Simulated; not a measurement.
# S8Tl4Au2P2, revPBE: a self-consistent calculation at fixed positions

Program: an electronic-structure code (development build), plane waves with its own PAW datasets. The cell is strained, with displaced atoms. It was generated, and needn't be a real material.

## Input

Lengths are in Å, energies in eV and positions fractional. Keys for the starting density, mixing and convergence are left out.

```yaml
crystal:
  lattice:
    - [6.257052, 0.086931, 0.10434]
    - [0.089758, 6.349862, -0.098748]
    - [-0.448238, -0.144102, 8.969175]
  atoms:
    - { symbol: S, position: [0.878984, 0.502712, 0.258667] }
    - { symbol: S, position: [0.118004, 0.972656, 0.768793] }
    - { symbol: S, position: [0.108663, 0.504422, 0.753885] }
    - { symbol: S, position: [0.87984, 0.013262, 0.209389] }
    - { symbol: Tl, position: [0.444243, 0.241601, 0.149972] }
    - { symbol: Tl, position: [0.575378, 0.756125, 0.84817] }
    - { symbol: S, position: [0.299938, 0.249129, 0.509149] }
    - { symbol: S, position: [0.670995, 0.736998, 0.478067] }
    - { symbol: Au, position: [0.019035, 0.502971, 0.003584] }
    - { symbol: Au, position: [0.017956, 0.999705, 0.987532] }
    - { symbol: P, position: [0.296657, 0.213561, 0.708166] }
    - { symbol: P, position: [0.69374, 0.778589, 0.276556] }
    - { symbol: Tl, position: [0.784646, 0.259948, 0.543375] }
    - { symbol: Tl, position: [0.206876, 0.734197, 0.437887] }
    - { symbol: S, position: [0.526705, 0.274451, 0.845578] }
    - { symbol: S, position: [0.457047, 0.750735, 0.155419] }
kpoints:
  mp_grid: { grid: [3, 3, 2], shift: [0.5, 0.5, 0.0] }
magnetization:
  spin_polarized: false
scf:
  occupations: { method: gaussian, width: 0.0379 }
  lower_state_search: "off"
hamiltonian:
  pseudopotentials: { kind: paw }
  xc: revpbe
basis:
  ecutwfc: 420
```

## Result

- Free energy: -80891.1686 eV per cell, -5055.6980 eV per atom (its zero depends on the PAW datasets)
- Energy extrapolated to zero smearing: -80891.1686 eV per cell
- Valence electrons: 148
- k-points at the start of the run: 10
- Spin: not polarised

Electrons near each atom are the smooth valence density's integral over a sphere (radii in Å: S 1.32, Tl 1.40, Au 1.40, P 1.39). The spheres may overlap, only waves up to 11 Å⁻¹ are summed, and the values aren't ionic charges.

| Atom | Electrons |
|---|---|
| S 1 | 5.50 |
| S 2 | 5.89 |
| S 3 | 5.46 |
| S 4 | 5.71 |
| Tl 5 | 11.20 |
| Tl 6 | 11.18 |
| S 7 | 5.75 |
| S 8 | 5.71 |
| Au 9 | 17.85 |
| Au 10 | 18.24 |
| P 11 | 6.21 |
| P 12 | 6.44 |
| Tl 13 | 11.19 |
| Tl 14 | 11.21 |
| S 15 | 5.64 |
| S 16 | 5.77 |

Long-wave Fourier components of the smooth valence density, as the integral over the cell of the density times exp(-iG·r), in electrons:

| h k l | d, Å | Re | Im |
|---|---|---|---|
| 0 0 1 | 8.972 | 22.3 | -0.62 |
| 0 1 0 | 6.346 | -0.50 | 1.06 |
| 1 0 0 | 6.253 | 17.4 | -3.11 |
| 0 1 -1 | 5.259 | -0.52 | -0.39 |
| 1 0 -1 | 5.210 | 11.5 | -4.49 |
| 0 1 1 | 5.106 | 7.27 | 2.30 |
| 1 0 1 | 5.053 | 20.7 | -1.42 |
| 1 1 0 | 4.515 | -0.95 | 0.52 |
| 0 0 2 | 4.486 | 22.4 | 3.13 |
| 1 -1 0 | 4.396 | -1.30 | -1.14 |
| 1 1 -1 | 4.109 | -17.4 | 1.16 |
| 1 1 1 | 3.961 | -2.97 | 2.05 |
| 1 -1 -1 | 3.949 | 16.8 | -3.47 |
| 1 -1 1 | 3.946 | 7.87 | 3.16 |

This state isn't known to be the ground state.
